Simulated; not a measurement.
# NCa3Ge, r2SCAN: a self-consistent calculation at fixed positions

Program: an electronic-structure code (development build), plane waves with its own PAW datasets. The cell is a crystal's, with a point defect. It was generated, and needn't be a real material.

## Input

Lengths are in Å, energies in eV and positions fractional. Keys for the starting density, mixing and convergence are left out.

```yaml
crystal:
  lattice:
    - [4.794913, -0.109969, 0.04207]
    - [-0.109969, 4.848924, -0.019749]
    - [0.04207, -0.019749, 4.780456]
  atoms:
    - { symbol: "N", position: [0.510683, 0.508247, 0.507975] }
    - { symbol: Ca, position: [0.996068, 0.005497, 0.994046] }
    - { symbol: Ge, position: [0.988667, 0.509958, 0.499592] }
    - { symbol: Ca, position: [0.505296, 0.988785, 0.518301] }
    - { symbol: Ca, position: [0.488009, 0.515443, 0.996924] }
kpoints:
  mp_grid: { grid: [4, 4, 4], shift: [0.5, 0.5, 0.5] }
magnetization:
  spin_polarized: false
scf:
  occupations: { method: fermi_dirac, width: 0.1197 }
  lower_state_search: "off"
hamiltonian:
  pseudopotentials: { kind: paw }
  xc: r2scan
basis:
  ecutwfc: 500
```

## Result

- Free energy: -10153.9220 eV per cell, -2030.7844 eV per atom (its zero depends on the PAW datasets)
- Energy extrapolated to zero smearing: -10153.8582 eV per cell
- Valence electrons: 49
- k-points at the start of the run: 32
- Spin: not polarised

Electrons near each atom are the smooth valence density's integral over a sphere (radii in Å: N 1.02, Ca 1.40, Ge 1.40). The spheres may overlap, only waves up to 11 Å⁻¹ are summed, and the values aren't ionic charges.

| Atom | Electrons |
|---|---|
| N 1 | 4.71 |
| Ca 2 | 8.43 |
| Ge 3 | 12.77 |
| Ca 4 | 8.57 |
| Ca 5 | 8.57 |

Long-wave Fourier components of the smooth valence density, as its integral over the cell times exp(-iG·r), in electrons:

| h k l | d, Å | Re | Im |
|---|---|---|---|
| 0 1 0 | 4.845 | -8.80 | 2.00 |
| 1 0 0 | 4.791 | -0.28 | 0.98 |
| 0 0 1 | 4.780 | -8.77 | 1.49 |
| 1 -1 0 | 3.487 | -0.45 | 0.65 |
| 0 1 -1 | 3.416 | 8.14 | -1.54 |
| 1 0 1 | 3.413 | -0.55 | -2.32 |
| 0 1 1 | 3.390 | 7.98 | -0.25 |
| 1 0 -1 | 3.355 | -0.49 | -0.68 |
| 1 1 0 | 3.332 | -0.51 | -0.94 |
| 1 -1 1 | 2.841 | 21.6 | 1.84 |
| 1 -1 -1 | 2.793 | 21.5 | 2.05 |
| 1 1 1 | 2.742 | 21.3 | 0.36 |
| 1 1 -1 | 2.724 | 21.2 | 0.59 |
| 0 2 0 | 2.422 | 24.7 | -1.91 |

This state isn't known to be the ground state.
